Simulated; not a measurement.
# Mn3InN, a composed functional: a self-consistent calculation at fixed positions

Program: an electronic-structure code (development build), plane waves with its own PAW datasets. The cell is a known structure type with other elements put in, at an estimated volume. It was generated, and needn't be a real material.

## Input

Lengths are in Å, energies in eV and positions fractional. Keys for the starting density, mixing and convergence are left out.

```yaml
crystal:
  lattice:
    - [4.078526, 0.0, 0.0]
    - [0.0, 4.078526, 0.0]
    - [0.0, 0.0, 4.078526]
  atoms:
    - { symbol: Mn, position: [0.0, 0.5, 0.5] }
    - { symbol: Mn, position: [0.5, 0.0, 0.5] }
    - { symbol: Mn, position: [0.5, 0.5, 0.0] }
    - { symbol: In, position: [0.0, 0.0, 0.0] }
    - { symbol: "N", position: [0.5, 0.5, 0.5] }
kpoints:
  mp_grid: { grid: [3, 3, 3], shift: [0, 0, 0] }
magnetization:
  spin_polarized: false
scf:
  occupations: { method: fermi_dirac }
hamiltonian:
  pseudopotentials: { kind: paw }
  xc:
    exchange: pbe
    correlation: pbe
    exx: { coeff: 0.385, omega: 0.334 }
basis:
  ecutwfc: 420
```

## Result

The hybrid ran on the mesh above. Its free energy and density were then corrected to a 5×5×5 mesh, by adding the change that a PBE run showed between the two meshes.

- Free energy: -17670.8529 eV per cell, -3534.1706 eV per atom (its zero depends on the PAW datasets)
- Valence electrons: 63
- k-points at the start of the run: 4
- Spin: not polarised

Electrons near each atom are the smooth valence density's integral over a sphere (radii in Å: Mn 1.40, In 1.40, N 1.02). The spheres may overlap, only waves up to 11 Å⁻¹ are summed, and the values aren't ionic charges.

| Atom | Electrons |
|---|---|
| Mn 1 | 14.63 |
| Mn 2 | 14.63 |
| Mn 3 | 14.63 |
| In 4 | 11.56 |
| N 5 | 4.94 |

Long-wave Fourier components of the smooth valence density, as its integral over the cell times exp(-iG·r), in electrons:

| h k l | d, Å | Re | Im |
|---|---|---|---|
| 0 0 1 | 4.079 | -6.60 | 0.00 |
| 0 1 0 | 4.079 | -6.60 | 0.00 |
| 1 0 0 | 4.079 | -6.60 | 0.00 |
| 0 1 1 | 2.884 | 0.29 | 0.00 |
| 0 1 -1 | 2.884 | 0.29 | 0.00 |
| 1 0 1 | 2.884 | 0.29 | 0.00 |
| 1 0 -1 | 2.884 | 0.29 | 0.00 |
| 1 1 0 | 2.884 | 0.29 | 0.00 |
| 1 -1 0 | 2.884 | 0.29 | 0.00 |
| 1 1 1 | 2.355 | 29.3 | 0.00 |
| 1 1 -1 | 2.355 | 29.3 | 0.00 |
| 1 -1 1 | 2.355 | 29.3 | 0.00 |
| 1 -1 -1 | 2.355 | 29.3 | 0.00 |
| 0 0 2 | 2.039 | 29.9 | 0.00 |

This state isn't known to be the ground state.
